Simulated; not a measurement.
# Si2OLa2Pb2, PBEsol with spin-orbit coupling: a self-consistent calculation at fixed positions

Program: an electronic-structure code (development build), plane waves with its own PAW datasets. The cell is a known structure type with other elements put in, at an estimated volume. It was generated, and needn't be a real material.

## Input

Lengths are in Å, energies in eV and positions fractional. Keys for the starting density, mixing and convergence are left out.

```yaml
crystal:
  lattice:
    - [2.775601, 4.807479, 0.0]
    - [-2.775601, 4.807479, 0.0]
    - [0.0, 0.0, 7.48377]
  atoms:
    - { symbol: Si, position: [0.0, 0.0, 0.28] }
    - { symbol: Si, position: [0.0, 0.0, 0.72] }
    - { symbol: O, position: [0.0, 0.0, 0.5] }
    - { symbol: La, position: [0.3333, 0.3334, 0.5] }
    - { symbol: La, position: [0.6667, 0.6666, 0.5] }
    - { symbol: Pb, position: [0.3333, 0.3334, 0.0] }
    - { symbol: Pb, position: [0.6667, 0.6666, 0.0] }
kpoints:
  mp_grid: { grid: [4, 4, 3], shift: [0.0, 0.0, 0.0] }
magnetization:
  noncollinear: true
  spin_orbit: true
scf:
  occupations: { method: fermi_dirac }
hamiltonian:
  pseudopotentials: { kind: paw_fr }
  xc: pbesol
basis:
  ecutwfc: 420
```

## Result

- Free energy: -37719.6049 eV per cell, -5388.5150 eV per atom (its zero depends on the PAW datasets)
- Energy extrapolated to zero smearing: -37719.4452 eV per cell
- Valence electrons: 64
- k-points at the start of the run: 14
- Spin: spinor wavefunctions, with every site's spin moment under 0.01 μB

Electrons near each atom are the smooth valence density's integral over a sphere (radii in Å: Si 1.40, O 0.95, La 1.40, Pb 1.40). The spheres may overlap, only waves up to 11 Å⁻¹ are summed, and the values aren't ionic charges.

| Atom | Electrons |
|---|---|
| Si 1 | 3.81 |
| Si 2 | 3.81 |
| O 3 | 5.88 |
| La 4 | 8.33 |
| La 5 | 8.33 |
| Pb 6 | 11.98 |
| Pb 7 | 11.98 |

Long-wave Fourier components of the smooth valence density, as its integral over the cell times exp(-iG·r), in electrons:

| h k l | d, Å | Re | Im |
|---|---|---|---|
| 0 0 1 | 7.484 | -0.10 | 0.00 |
| 0 1 0 | 4.808 | -7.69 | 0.00 |
| 1 1 0 | 4.808 | -7.67 | 0.00 |
| 1 0 0 | 4.808 | -7.67 | 0.00 |
| 0 1 1 | 4.045 | -9.35 | 0.00 |
| 0 1 -1 | 4.045 | -9.35 | 0.00 |
| 1 1 1 | 4.045 | -9.35 | 0.00 |
| 1 1 -1 | 4.045 | -9.35 | 0.00 |
| 1 0 1 | 4.045 | -9.35 | 0.00 |
| 1 0 -1 | 4.045 | -9.35 | 0.00 |
| 0 0 2 | 3.742 | 30.7 | 0.00 |
| 0 1 2 | 2.953 | -8.74 | 0.00 |
| 0 1 -2 | 2.953 | -8.74 | 0.00 |
| 1 1 2 | 2.953 | -8.72 | 0.00 |

This state isn't known to be the ground state.
